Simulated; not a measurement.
# Sb2P4, PBE: a self-consistent calculation at fixed positions

Program: an electronic-structure code (development build), plane waves with its own PAW datasets. The cell is a known structure type with other elements put in, at an estimated volume. It was generated, and needn't be a real material.

## Input

Lengths are in Å, energies in eV and positions fractional. Keys for the starting density, mixing and convergence are left out.

```yaml
crystal:
  lattice:
    - [5.530901, 0.0, 0.0]
    - [0.0, 6.368173, 0.0]
    - [0.0, 0.0, 3.103181]
  atoms:
    - { symbol: Sb, position: [0.0, 0.0, 0.0] }
    - { symbol: Sb, position: [0.5, 0.5, 0.5] }
    - { symbol: P, position: [0.1617, 0.3727, 0.0] }
    - { symbol: P, position: [0.8383, 0.6273, 0.0] }
    - { symbol: P, position: [0.6617, 0.1273, 0.5] }
    - { symbol: P, position: [0.3383, 0.8727, 0.5] }
kpoints:
  mp_grid: { grid: [3, 3, 6], shift: [0.0, 0.0, 0.5] }
magnetization:
  spin_polarized: false
scf:
  occupations: { method: fermi_dirac }
  lower_state_search: "off"
hamiltonian:
  pseudopotentials: { kind: paw }
  xc: pbe
basis:
  ecutwfc: 420
```

## Result

- Free energy: -15987.0513 eV per cell, -2664.5085 eV per atom (its zero depends on the PAW datasets)
- Energy extrapolated to zero smearing: -15987.0123 eV per cell
- Valence electrons: 50
- k-points at the start of the run: 12
- Spin: not polarised

Electrons near each atom are the smooth valence density's integral over a sphere (radii in Å: Sb 1.40, P 1.39). The spheres may overlap, only waves up to 11 Å⁻¹ are summed, and the values aren't ionic charges.

| Atom | Electrons |
|---|---|
| Sb 1 | 13.41 |
| Sb 2 | 13.41 |
| P 3 | 4.61 |
| P 4 | 4.61 |
| P 5 | 4.61 |
| P 6 | 4.61 |

Long-wave Fourier components of the smooth valence density, as its integral over the cell times exp(-iG·r), in electrons:

| h k l | d, Å | Re | Im |
|---|---|---|---|
| 1 1 0 | 4.176 | 17.7 | 0.00 |
| 1 -1 0 | 4.176 | 17.7 | 0.00 |
| 0 2 0 | 3.184 | 18.3 | 0.00 |
| 0 1 1 | 2.790 | 12.6 | 0.00 |
| 0 1 -1 | 2.790 | 12.6 | 0.00 |
| 2 0 0 | 2.765 | 13.8 | 0.00 |
| 1 2 0 | 2.760 | 5.02 | 0.00 |
| 1 -2 0 | 2.760 | -5.02 | 0.00 |
| 1 0 1 | 2.706 | 19.0 | 0.00 |
| 1 0 -1 | 2.706 | 19.0 | 0.00 |
| 2 1 0 | 2.537 | -2.93 | 0.00 |
| 2 -1 0 | 2.537 | 2.93 | 0.00 |
| 1 1 1 | 2.491 | -2.52 | 0.00 |
| 1 1 -1 | 2.491 | -2.52 | 0.00 |

This state isn't known to be the ground state.
